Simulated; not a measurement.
# Re2Ga2Si2, a composed functional: a self-consistent calculation at fixed positions

Program: an electronic-structure code (development build), plane waves with its own PAW datasets. The cell is strained, with displaced atoms. It was generated, and needn't be a real material.

## Input

Lengths are in Å, energies in eV and positions fractional. Keys for the starting density, mixing and convergence are left out.

```yaml
crystal:
  lattice:
    - [3.241034, -0.009433, -0.007119]
    - [-0.009433, 3.220762, 0.003903]
    - [-0.017951, 0.009841, 8.119957]
  atoms:
    - { symbol: Re, position: [0.732466, 0.731263, 0.730704], spin: 2.0 }
    - { symbol: Re, position: [0.231912, 0.224736, 0.271862], spin: 2.0 }
    - { symbol: Ga, position: [0.248753, 0.258032, 0.914344] }
    - { symbol: Ga, position: [0.722646, 0.748353, 0.079397] }
    - { symbol: Si, position: [0.777977, 0.737218, 0.40336] }
    - { symbol: Si, position: [0.256918, 0.230152, 0.565099] }
kpoints:
  mp_grid: { grid: [3, 3, 1], shift: [0, 0, 0] }
magnetization:
  spin_polarized: true
scf:
  occupations: { method: fermi_dirac }
hamiltonian:
  pseudopotentials: { kind: paw }
  xc:
    exchange: pbe
    correlation: pbe
    exx: { coeff: 0.47, omega: 0.155 }
basis:
  ecutwfc: 420
```

## Result

The hybrid ran on the mesh above. Its free energy and density were then corrected to a 6×6×3 mesh, by adding the change that a PBE run showed between the two meshes.

- Free energy: -30584.3917 eV per cell, -5097.3986 eV per atom (its zero depends on the PAW datasets)
- Valence electrons: 64
- k-points at the start of the run: 5
- Spin: collinear, with every site's spin moment under 0.01 μB

Electrons near each atom are the smooth valence density's integral over a sphere (radii in Å: Re 1.40, Ga 1.40, Si 1.40). The spheres may overlap, only waves up to 11 Å⁻¹ are summed, and the values aren't ionic charges.

| Atom | Electrons |
|---|---|
| Re 1 | 13.75 |
| Re 2 | 13.99 |
| Ga 3 | 12.33 |
| Ga 4 | 12.32 |
| Si 5 | 3.98 |
| Si 6 | 3.82 |

Long-wave Fourier components of the smooth valence density, as its integral over the cell times exp(-iG·r), in electrons:

| h k l | d, Å | Re | Im |
|---|---|---|---|
| 0 0 1 | 8.120 | 11.8 | -0.09 |
| 0 0 2 | 4.060 | -7.94 | 1.20 |
| 1 0 0 | 3.241 | -1.33 | -0.18 |
| 0 1 0 | 3.221 | -0.14 | 0.04 |
| 1 0 -1 | 3.015 | 4.93 | 1.55 |
| 1 0 1 | 3.006 | -7.80 | -0.92 |
| 0 1 1 | 2.996 | -6.79 | -1.96 |
| 0 1 -1 | 2.991 | 5.57 | 2.78 |
| 0 0 3 | 2.707 | 5.81 | -0.17 |
| 1 0 -2 | 2.538 | -17.3 | -1.51 |
| 1 0 2 | 2.527 | 15.8 | 2.03 |
| 0 1 2 | 2.526 | 16.2 | 0.40 |
| 0 1 -2 | 2.520 | -17.1 | 0.22 |
| 1 -1 0 | 2.291 | 27.3 | 1.25 |

This state isn't known to be the ground state.
